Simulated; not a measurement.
# Pt2LiO6Zn3, r2SCAN: a self-consistent calculation at fixed positions

Program: an electronic-structure code (development build), plane waves with its own PAW datasets. The cell is a known structure type with other elements put in, at an estimated volume. It was generated, and needn't be a real material.

## Input

Lengths are in Å, energies in eV and positions fractional. Keys for the starting density, mixing and convergence are left out.

```yaml
crystal:
  lattice:
    - [2.514882, 4.348239, 0.0]
    - [2.514882, -4.348239, 0.0]
    - [1.701528, 0.0, -6.046909]
  atoms:
    - { symbol: Pt, position: [0.3337, 0.6663, 0.0] }
    - { symbol: Pt, position: [0.6663, 0.3337, 0.0] }
    - { symbol: Li, position: [0.0, 0.0, 0.0] }
    - { symbol: O, position: [0.39, 0.39, 0.848] }
    - { symbol: O, position: [0.61, 0.61, 0.152] }
    - { symbol: O, position: [0.7214, 0.0746, 0.836] }
    - { symbol: O, position: [0.9254, 0.2786, 0.164] }
    - { symbol: O, position: [0.2786, 0.9254, 0.164] }
    - { symbol: O, position: [0.0746, 0.7214, 0.836] }
    - { symbol: Zn, position: [0.8234, 0.1766, 0.5] }
    - { symbol: Zn, position: [0.1766, 0.8234, 0.5] }
    - { symbol: Zn, position: [0.5, 0.5, 0.5] }
kpoints:
  mp_grid: { grid: [4, 4, 3], shift: [0.0, 0.0, 0.5] }
magnetization:
  spin_polarized: false
scf:
  occupations: { method: fermi_dirac }
  lower_state_search: "off"
hamiltonian:
  pseudopotentials: { kind: paw }
  xc: r2scan
basis:
  ecutwfc: 500
```

## Result

- Free energy: -38659.2079 eV per cell, -3221.6007 eV per atom (its zero depends on the PAW datasets)
- Energy extrapolated to zero smearing: -38659.1237 eV per cell
- Valence electrons: 111
- k-points at the start of the run: 17
- Spin: not polarised

Electrons near each atom are the smooth valence density's integral over a sphere (radii in Å: Pt 1.40, Li 1.40, O 0.95, Zn 1.40). The spheres may overlap, only waves up to 11 Å⁻¹ are summed, and the values aren't ionic charges.

| Atom | Electrons |
|---|---|
| Pt 1 | 18.37 |
| Pt 2 | 18.37 |
| Li 3 | 4.28 |
| O 4 | 5.89 |
| O 5 | 5.89 |
| O 6 | 5.86 |
| O 7 | 5.86 |
| O 8 | 5.86 |
| O 9 | 5.86 |
| Zn 10 | 11.27 |
| Zn 11 | 11.27 |
| Zn 12 | 11.15 |

Long-wave Fourier components of the smooth valence density, as its integral over the cell times exp(-iG·r), in electrons:

| h k l | d, Å | Re | Im |
|---|---|---|---|
| 0 0 1 | 6.047 | 19.4 | 0.00 |
| 1 -1 0 | 4.348 | -15.5 | 0.00 |
| 0 1 0 | 4.230 | -12.9 | 0.00 |
| 1 0 0 | 4.230 | -12.9 | 0.00 |
| 0 1 1 | 3.931 | -9.85 | 0.00 |
| 1 0 1 | 3.931 | -9.85 | 0.00 |
| 1 -1 1 | 3.530 | -8.38 | 0.00 |
| 1 -1 -1 | 3.530 | -8.38 | 0.00 |
| 0 1 -1 | 3.135 | -9.49 | 0.00 |
| 1 0 -1 | 3.135 | -9.49 | 0.00 |
| 0 0 2 | 3.023 | 37.2 | 0.00 |
| 0 1 2 | 2.792 | -8.60 | 0.00 |
| 1 0 2 | 2.792 | -8.60 | 0.00 |
| 1 1 1 | 2.492 | -19.0 | 0.00 |

This state isn't known to be the ground state.
